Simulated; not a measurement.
# EuCl2, PBE: a self-consistent calculation at fixed positions

Program: an electronic-structure code (development build), plane waves with its own PAW datasets. The cell is a known structure type with other elements put in, at an estimated volume. It was generated, and needn't be a real material.

## Input

Lengths are in Å, energies in eV and positions fractional. Keys for the starting density, mixing and convergence are left out.

```yaml
crystal:
  lattice:
    - [0.0, 3.48987091, 3.48987091]
    - [3.48987091, 0.0, 3.48987091]
    - [3.48987091, 3.48987091, 0.0]
  atoms:
    - { symbol: Eu, position: [0.0, 0.0, 0.0], spin: 7.0 }
    - { symbol: Cl, position: [0.25, 0.25, 0.25] }
    - { symbol: Cl, position: [0.75, 0.75, 0.75] }
kpoints:
  mp_grid: { grid: [5, 5, 5], shift: [0.0, 0.0, 0.0] }
magnetization:
  spin_polarized: true
scf:
  occupations: { method: fermi_dirac, width: 0.0387 }
hamiltonian:
  pseudopotentials: { kind: paw }
  xc: pbe
basis:
  ecutwfc: 420
```

## Result

- Free energy: -10932.6375 eV per cell, -3644.2125 eV per atom (its zero depends on the PAW datasets)
- Energy extrapolated to zero smearing: -10932.6375 eV per cell
- Valence electrons: 31
- k-points at the start of the run: 10
- Spin: collinear
- Total spin moment of the cell: about 7.0 μB

Electrons near each atom are the smooth valence density's integral over a sphere (radii in Å: Eu 1.40, Cl 1.28). The spheres may overlap, only waves up to 11 Å⁻¹ are summed, and the values aren't ionic charges. The spin moments are the program's own, from other spheres that don't overlap.

| Atom | Electrons | Spin moment, μB |
|---|---|---|
| Eu 1 | 14.76 | 6.88 |
| Cl 2 | 6.25 | -0.01 |
| Cl 3 | 6.25 | -0.01 |

Long-wave Fourier components of the smooth valence density, as the integral over the cell of the density times exp(-iG·r), in electrons:

| h k l | d, Å | Re | Im |
|---|---|---|---|
| 0 0 1 | 4.030 | 12.0 | 0.00 |
| 0 1 0 | 4.030 | 12.0 | 0.00 |
| 1 0 0 | 4.030 | 12.0 | 0.00 |
| 1 1 1 | 4.030 | 12.0 | 0.00 |
| 0 1 1 | 3.490 | 2.42 | 0.00 |
| 1 0 1 | 3.490 | 2.42 | 0.00 |
| 1 1 0 | 3.490 | 2.42 | 0.00 |
| 1 2 1 | 2.468 | 13.1 | 0.00 |
| 2 1 1 | 2.468 | 13.1 | 0.00 |
| 0 1 -1 | 2.468 | 13.1 | 0.00 |
| 1 0 -1 | 2.468 | 13.1 | 0.00 |
| 1 1 2 | 2.468 | 13.1 | 0.00 |
| 1 -1 0 | 2.468 | 13.1 | 0.00 |
| 0 1 2 | 2.104 | 6.59 | 0.00 |

This state isn't known to be the ground state.
